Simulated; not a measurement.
# Ca6Sb2O2, LDA: a self-consistent calculation at fixed positions

Program: an electronic-structure code (development build), plane waves with its own PAW datasets. The cell is a known structure type with other elements put in, at an estimated volume. It was generated, and needn't be a real material.

## Input

Lengths are in Å, energies in eV and positions fractional. Keys for the starting density, mixing and convergence are left out.

```yaml
crystal:
  lattice:
    - [-3.430398, 3.430398, 4.8513]
    - [3.430398, -3.430398, 4.8513]
    - [3.430398, 3.430398, -4.8513]
  atoms:
    - { symbol: Ca, position: [0.25, 0.22173, 0.97173] }
    - { symbol: Ca, position: [0.75, 0.77827, 0.02827] }
    - { symbol: Ca, position: [0.26402, 0.26402, 0.5] }
    - { symbol: Ca, position: [0.23598, 0.73598, 0.0] }
    - { symbol: Ca, position: [0.73598, 0.73598, 0.5] }
    - { symbol: Ca, position: [0.76402, 0.26402, 0.0] }
    - { symbol: Sb, position: [0.25, 0.74974, 0.49974] }
    - { symbol: Sb, position: [0.75, 0.25026, 0.50026] }
    - { symbol: O, position: [0.0, 0.0, 0.0] }
    - { symbol: O, position: [0.5, 0.5, 0.0] }
kpoints:
  mp_grid: { grid: [3, 3, 4], shift: [0.5, 0.5, 0.5] }
magnetization:
  spin_polarized: false
scf:
  occupations: { method: gaussian, width: 0.0553 }
  lower_state_search: "off"
hamiltonian:
  pseudopotentials: { kind: paw }
  xc: lda
basis:
  ecutwfc: 420
```

## Result

- Free energy: -24430.0813 eV per cell, -2443.0081 eV per atom (its zero depends on the PAW datasets)
- Energy extrapolated to zero smearing: -24430.0791 eV per cell
- Valence electrons: 102
- k-points at the start of the run: 18
- Spin: not polarised

Electrons near each atom are the smooth valence density's integral over a sphere (radii in Å: Ca 1.40, Sb 1.40, O 0.95). The spheres may overlap, only waves up to 11 Å⁻¹ are summed, and the values aren't ionic charges.

| Atom | Electrons |
|---|---|
| Ca 1 | 8.55 |
| Ca 2 | 8.55 |
| Ca 3 | 8.55 |
| Ca 4 | 8.54 |
| Ca 5 | 8.55 |
| Ca 6 | 8.54 |
| Sb 7 | 13.18 |
| Sb 8 | 13.18 |
| O 9 | 5.60 |
| O 10 | 5.60 |

Long-wave Fourier components of the smooth valence density, as its integral over the cell times exp(-iG·r), in electrons:

| h k l | d, Å | Re | Im |
|---|---|---|---|
| 0 1 0 | 5.602 | -0.03 | 0.00 |
| 1 0 -1 | 5.602 | 0.03 | 0.00 |
| 0 0 1 | 4.851 | 1.78 | 0.00 |
| 1 -1 0 | 4.851 | 1.75 | 0.00 |
| 1 1 -1 | 4.851 | 1.49 | 0.00 |
| 1 -1 1 | 3.430 | 17.1 | 0.00 |
| 1 -1 -1 | 3.430 | 16.3 | 0.00 |
| 0 2 -1 | 3.430 | 17.3 | 0.00 |
| 1 1 0 | 3.430 | 17.3 | 0.00 |
| 1 1 -2 | 3.430 | 17.2 | 0.00 |
| 2 0 -1 | 3.430 | 17.3 | 0.00 |
| 0 1 1 | 2.925 | 3.90 | 0.00 |
| 0 1 -2 | 2.925 | -3.87 | 0.00 |
| 1 0 1 | 2.925 | 3.87 | 0.00 |

This state isn't known to be the ground state.
